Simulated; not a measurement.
# Zn2CaSb2, r2SCAN: a self-consistent calculation at fixed positions

Program: an electronic-structure code (development build), plane waves with its own PAW datasets. The cell is strained, with displaced atoms. It was generated, and needn't be a real material.

## Input

Lengths are in Å, energies in eV and positions fractional. Keys for the starting density, mixing and convergence are left out.

```yaml
crystal:
  lattice:
    - [4.403118, 0.053244, 0.094895]
    - [-2.155449, 3.64493, -0.084218]
    - [0.15949, -0.071361, 7.265209]
  atoms:
    - { symbol: Zn, position: [0.303241, 0.653978, 0.639441] }
    - { symbol: Zn, position: [0.690431, 0.373728, 0.372462] }
    - { symbol: Ca, position: [0.004056, 0.983369, 0.9876] }
    - { symbol: Sb, position: [0.317311, 0.630587, 0.271616] }
    - { symbol: Sb, position: [0.667246, 0.327902, 0.744928] }
kpoints:
  mp_grid: { grid: [5, 5, 3], shift: [0.0, 0.0, 0.5] }
magnetization:
  spin_polarized: false
scf:
  occupations: { method: fermi_dirac }
  lower_state_search: "off"
hamiltonian:
  pseudopotentials: { kind: paw }
  xc: r2scan
basis:
  ecutwfc: 500
```

## Result

- Free energy: -21473.5663 eV per cell, -4294.7133 eV per atom (its zero depends on the PAW datasets)
- Energy extrapolated to zero smearing: -21473.5594 eV per cell
- Valence electrons: 64
- k-points at the start of the run: 38
- Spin: not polarised

Electrons near each atom are the smooth valence density's integral over a sphere (radii in Å: Zn 1.40, Ca 1.40, Sb 1.40). The spheres may overlap, only waves up to 11 Å⁻¹ are summed, and the values aren't ionic charges.

| Atom | Electrons |
|---|---|
| Zn 1 | 11.38 |
| Zn 2 | 11.37 |
| Ca 3 | 8.46 |
| Sb 4 | 13.39 |
| Sb 5 | 13.43 |

Long-wave Fourier components of the smooth valence density, as its integral over the cell times exp(-iG·r), in electrons:

| h k l | d, Å | Re | Im |
|---|---|---|---|
| 0 0 1 | 7.259 | -8.42 | 1.34 |
| 1 0 0 | 3.816 | -9.62 | -0.77 |
| 1 -1 0 | 3.732 | -12.5 | -1.06 |
| 0 1 0 | 3.670 | -17.3 | 0.12 |
| 0 0 2 | 3.630 | -15.9 | 3.28 |
| 1 0 1 | 3.416 | 6.01 | 0.09 |
| 1 -1 1 | 3.385 | 18.6 | -3.13 |
| 1 0 -1 | 3.340 | 15.6 | 0.71 |
| 0 1 -1 | 3.303 | 9.21 | -3.39 |
| 1 -1 -1 | 3.256 | 6.71 | 1.72 |
| 0 1 1 | 3.248 | 19.5 | 2.65 |
| 1 0 2 | 2.667 | 0.44 | 0.90 |
| 1 -1 2 | 2.666 | 24.3 | -0.29 |
| 0 1 -2 | 2.608 | 4.91 | 2.48 |

This state isn't known to be the ground state.
